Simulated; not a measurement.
# Co4Sc2Sn2Ag6S2I2, PBE: a self-consistent calculation at fixed positions

Program: an electronic-structure code (development build), plane waves with its own PAW datasets. The cell is a stack of two films. It was generated, and needn't be a real material.

## Input

Lengths are in Å, energies in eV and positions fractional. Keys for the starting density, mixing and convergence are left out.

```yaml
crystal:
  lattice:
    - [5.569414, -0.001967, 0.037267]
    - [0.001645, -4.612669, -0.022505]
    - [0.094836, 0.068474, 13.983941]
  atoms:
    - { symbol: Co, position: [0.332833, 0.420986, 0.093911] }
    - { symbol: Co, position: [0.837567, 0.83004, 0.266738] }
    - { symbol: Co, position: [0.839807, 0.36154, 0.097619] }
    - { symbol: Co, position: [0.343225, 0.832725, 0.252598] }
    - { symbol: Sc, position: [0.594377, 0.905807, 0.104635] }
    - { symbol: Sc, position: [0.121425, 0.382532, 0.248591] }
    - { symbol: Sn, position: [0.087028, 0.862072, 0.081671] }
    - { symbol: Sn, position: [0.580402, 0.347384, 0.256309] }
    - { symbol: Ag, position: [0.494193, 0.822809, 0.586825] }
    - { symbol: Ag, position: [0.523677, 0.842697, 0.927481] }
    - { symbol: Ag, position: [0.509392, 0.379291, 0.430323] }
    - { symbol: Ag, position: [0.483172, 0.329588, 0.757798] }
    - { symbol: Ag, position: [0.00705, 0.833025, 0.426024] }
    - { symbol: Ag, position: [0.997669, 0.845819, 0.749996] }
    - { symbol: S, position: [0.484988, 0.795268, 0.440071] }
    - { symbol: S, position: [0.482814, 0.828428, 0.757651] }
    - { symbol: I, position: [0.974935, 0.358736, 0.602798] }
    - { symbol: I, position: [0.010411, 0.335712, 0.915635] }
kpoints:
  mp_grid: { grid: [3, 4, 2], shift: [0.0, 0.0, 0.0] }
magnetization:
  spin_polarized: false
scf:
  occupations: { method: fermi_dirac }
  lower_state_search: "off"
hamiltonian:
  pseudopotentials: { kind: paw }
  xc: pbe
basis:
  ecutwfc: 420
```

## Result

- Free energy: -99192.1688 eV per cell, -5510.6760 eV per atom (its zero depends on the PAW datasets)
- Energy extrapolated to zero smearing: -99191.9973 eV per cell
- Valence electrons: 278
- k-points at the start of the run: 14
- Spin: not polarised

Electrons near each atom are the smooth valence density's integral over a sphere (radii in Å: Co 1.39, Sc 1.40, Sn 1.40, Ag 1.40, S 1.32, I 1.40). The spheres may overlap, only waves up to 11 Å⁻¹ are summed, and the values aren't ionic charges.

| Atom | Electrons |
|---|---|
| Co 1 | 16.66 |
| Co 2 | 16.61 |
| Co 3 | 16.70 |
| Co 4 | 16.73 |
| Sc 5 | 9.97 |
| Sc 6 | 9.93 |
| Sn 7 | 12.45 |
| Sn 8 | 12.70 |
| Ag 9 | 18.38 |
| Ag 10 | 18.04 |
| Ag 11 | 18.62 |
| Ag 12 | 18.16 |
| Ag 13 | 17.98 |
| Ag 14 | 17.86 |
| S 15 | 6.30 |
| S 16 | 5.64 |
| I 17 | 15.06 |
| I 18 | 15.05 |

Long-wave Fourier components of the smooth valence density, as its integral over the cell times exp(-iG·r), in electrons:

| h k l | d, Å | Re | Im |
|---|---|---|---|
| 0 0 1 | 13.982 | 9.59 | -29.0 |
| 0 0 2 | 6.991 | -17.6 | -15.2 |
| 1 0 0 | 5.569 | -15.0 | -0.72 |
| 1 0 1 | 5.198 | 6.49 | -2.98 |
| 1 0 -1 | 5.150 | 6.34 | -2.81 |
| 0 0 3 | 4.661 | -6.35 | -12.5 |
| 0 1 0 | 4.612 | -5.20 | 21.3 |
| 0 1 -1 | 4.393 | -10.0 | -20.0 |
| 1 0 2 | 4.385 | -2.09 | -3.50 |
| 0 1 1 | 4.368 | 3.58 | -7.88 |
| 1 0 -2 | 4.328 | 2.62 | 6.01 |
| 0 1 -2 | 3.868 | 3.06 | -15.5 |
| 0 1 2 | 3.833 | -17.3 | 4.95 |
| 1 0 3 | 3.598 | 3.05 | -3.41 |

This state isn't known to be the ground state.
